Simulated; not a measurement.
# SiBaF6, a composed functional: a self-consistent calculation at fixed positions

Program: an electronic-structure code (development build), plane waves with its own PAW datasets. The cell is a slab in vacuum. It was generated, and needn't be a real material.

## Input

Lengths are in Å, energies in eV and positions fractional. Keys for the starting density, mixing and convergence are left out.

```yaml
crystal:
  lattice:
    - [4.815284, 0.0, 0.0]
    - [-0.627397, -4.723768, 0.0]
    - [0.0, 0.0, 20.84768981]
  atoms:
    - { symbol: Si, position: [0.973758, 0.971974, 0.4275084] }
    - { symbol: Ba, position: [0.398801, 0.380011, 0.53704307] }
    - { symbol: F, position: [0.95489, 0.57499, 0.59228096] }
    - { symbol: F, position: [0.712143, 0.695644, 0.44462052] }
    - { symbol: F, position: [0.610014, 0.911128, 0.58937052] }
    - { symbol: F, position: [0.851262, 0.184165, 0.48280384] }
    - { symbol: F, position: [0.188313, 0.838901, 0.47809519] }
    - { symbol: F, position: [0.230201, 0.239074, 0.40771904] }
kpoints:
  mp_grid: { grid: [4, 4, 1], shift: [0.5, 0.5, 0.0] }
magnetization:
  spin_polarized: false
scf:
  occupations: { method: gaussian, width: 0.0268 }
  lower_state_search: "off"
hamiltonian:
  pseudopotentials: { kind: paw }
  xc:
    exchange: { pbe: { weight: 1.0, kappa: 0.916, mu: 0.2295 } }
    correlation: { pbe: { weight: 1.0, beta: 0.0849 } }
efield:
  axis: 3
  dipole_correction: true
basis:
  ecutwfc: 420
```

## Result

- Free energy: -11448.3152 eV per cell, -1431.0394 eV per atom (its zero depends on the PAW datasets)
- Energy extrapolated to zero smearing: -11448.3104 eV per cell
- Valence electrons: 56
- k-points at the start of the run: 8
- Spin: not polarised

Electrons near each atom are the smooth valence density's integral over a sphere (radii in Å: Si 1.40, Ba 1.40, F 0.96). The spheres may overlap, only waves up to 11 Å⁻¹ are summed, and the values aren't ionic charges.

| Atom | Electrons |
|---|---|
| Si 1 | 6.02 |
| Ba 2 | 7.30 |
| F 3 | 6.54 |
| F 4 | 6.72 |
| F 5 | 6.54 |
| F 6 | 6.78 |
| F 7 | 6.79 |
| F 8 | 6.74 |

Long-wave Fourier components of the smooth valence density, as the integral over the cell of the density times exp(-iG·r), in electrons:

| h k l | d, Å | Re | Im |
|---|---|---|---|
| 0 0 1 | 20.848 | -50.8 | 0.30 |
| 0 0 2 | 10.424 | 37.1 | 0.11 |
| 0 0 3 | 6.949 | -19.3 | -1.67 |
| 0 0 4 | 5.212 | 2.97 | 4.32 |
| 1 0 0 | 4.773 | 3.85 | 1.80 |
| 0 1 0 | 4.724 | 1.54 | 1.85 |
| 1 0 1 | 4.653 | -7.34 | -3.46 |
| 1 0 -1 | 4.653 | 0.44 | 0.16 |
| 0 1 1 | 4.607 | -5.31 | -3.88 |
| 0 1 -1 | 4.607 | 2.15 | 0.66 |
| 1 0 2 | 4.340 | 8.38 | 4.58 |
| 1 0 -2 | 4.340 | -3.45 | -2.19 |
| 0 1 2 | 4.303 | 7.25 | 4.88 |
| 0 1 -2 | 4.303 | -3.79 | -3.03 |

This state isn't known to be the ground state.
